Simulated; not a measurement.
# Li2P2H4O4, PBE: a self-consistent calculation at fixed positions

Program: an electronic-structure code (development build), plane waves with its own PAW datasets. The cell is strained, with displaced atoms. It was generated, and needn't be a real material.

## Input

Lengths are in Å, energies in eV and positions fractional. Keys for the starting density, mixing and convergence are left out.

```yaml
crystal:
  lattice:
    - [0.062658, 5.342512, 0.025758]
    - [4.821734, -2.616065, 0.068297]
    - [2.019028, -0.00595, -6.237363]
  atoms:
    - { symbol: Li, position: [0.265784, 0.014208, 0.967913] }
    - { symbol: Li, position: [0.759164, 0.985764, 0.034393] }
    - { symbol: P, position: [0.808969, 0.605818, 0.731478] }
    - { symbol: P, position: [0.223226, 0.39709, 0.277443] }
    - { symbol: H, position: [0.63018, 0.677669, 0.583733] }
    - { symbol: H, position: [0.999605, 0.312083, 0.408811] }
    - { symbol: H, position: [0.35056, 0.320023, 0.430215] }
    - { symbol: H, position: [0.044552, 0.717427, 0.570331] }
    - { symbol: O, position: [0.908288, 0.812838, 0.853435] }
    - { symbol: O, position: [0.109996, 0.192703, 0.146577] }
    - { symbol: O, position: [0.640527, 0.293912, 0.849652] }
    - { symbol: O, position: [0.357396, 0.73132, 0.16401] }
kpoints:
  mp_grid: { grid: [4, 4, 3], shift: [0.5, 0.5, 0.0] }
magnetization:
  spin_polarized: false
scf:
  occupations: { method: fermi_dirac }
  lower_state_search: "off"
hamiltonian:
  pseudopotentials: { kind: paw }
  xc: pbe
basis:
  ecutwfc: 420
```

## Result

- Free energy: -4259.4480 eV per cell, -354.9540 eV per atom (its zero depends on the PAW datasets)
- Energy extrapolated to zero smearing: -4259.4480 eV per cell
- Valence electrons: 44
- k-points at the start of the run: 24
- Spin: not polarised

Electrons near each atom are the smooth valence density's integral over a sphere (radii in Å: Li 1.40, P 1.39, H 0.66, O 0.95). The spheres may overlap, only waves up to 11 Å⁻¹ are summed, and the values aren't ionic charges.

| Atom | Electrons |
|---|---|
| Li 1 | 3.48 |
| Li 2 | 3.24 |
| P 3 | 8.23 |
| P 4 | 7.85 |
| H 5 | 0.75 |
| H 6 | 0.89 |
| H 7 | 0.86 |
| H 8 | 0.76 |
| O 9 | 5.97 |
| O 10 | 5.92 |
| O 11 | 5.92 |
| O 12 | 5.82 |

Long-wave Fourier components of the smooth valence density, as its integral over the cell times exp(-iG·r), in electrons:

| h k l | d, Å | Re | Im |
|---|---|---|---|
| 0 0 1 | 6.270 | 13.8 | -0.33 |
| 1 0 0 | 4.680 | 4.05 | -1.00 |
| 0 1 0 | 4.641 | 0.45 | 0.21 |
| 1 -1 0 | 4.581 | 5.75 | -1.03 |
| 0 1 1 | 4.394 | 3.26 | -0.77 |
| 1 0 1 | 4.029 | -15.6 | 0.98 |
| 1 -1 -1 | 3.999 | -16.3 | -1.20 |
| 1 0 -1 | 3.522 | 15.5 | -0.16 |
| 1 -1 1 | 3.457 | 16.4 | -0.74 |
| 0 1 -1 | 3.298 | 9.25 | 0.15 |
| 0 0 2 | 3.135 | -4.43 | 0.52 |
| 0 1 2 | 3.043 | 7.98 | -1.61 |
| 1 -1 -2 | 2.792 | -10.4 | -0.40 |
| 1 0 2 | 2.791 | -8.25 | 0.55 |

This state isn't known to be the ground state.
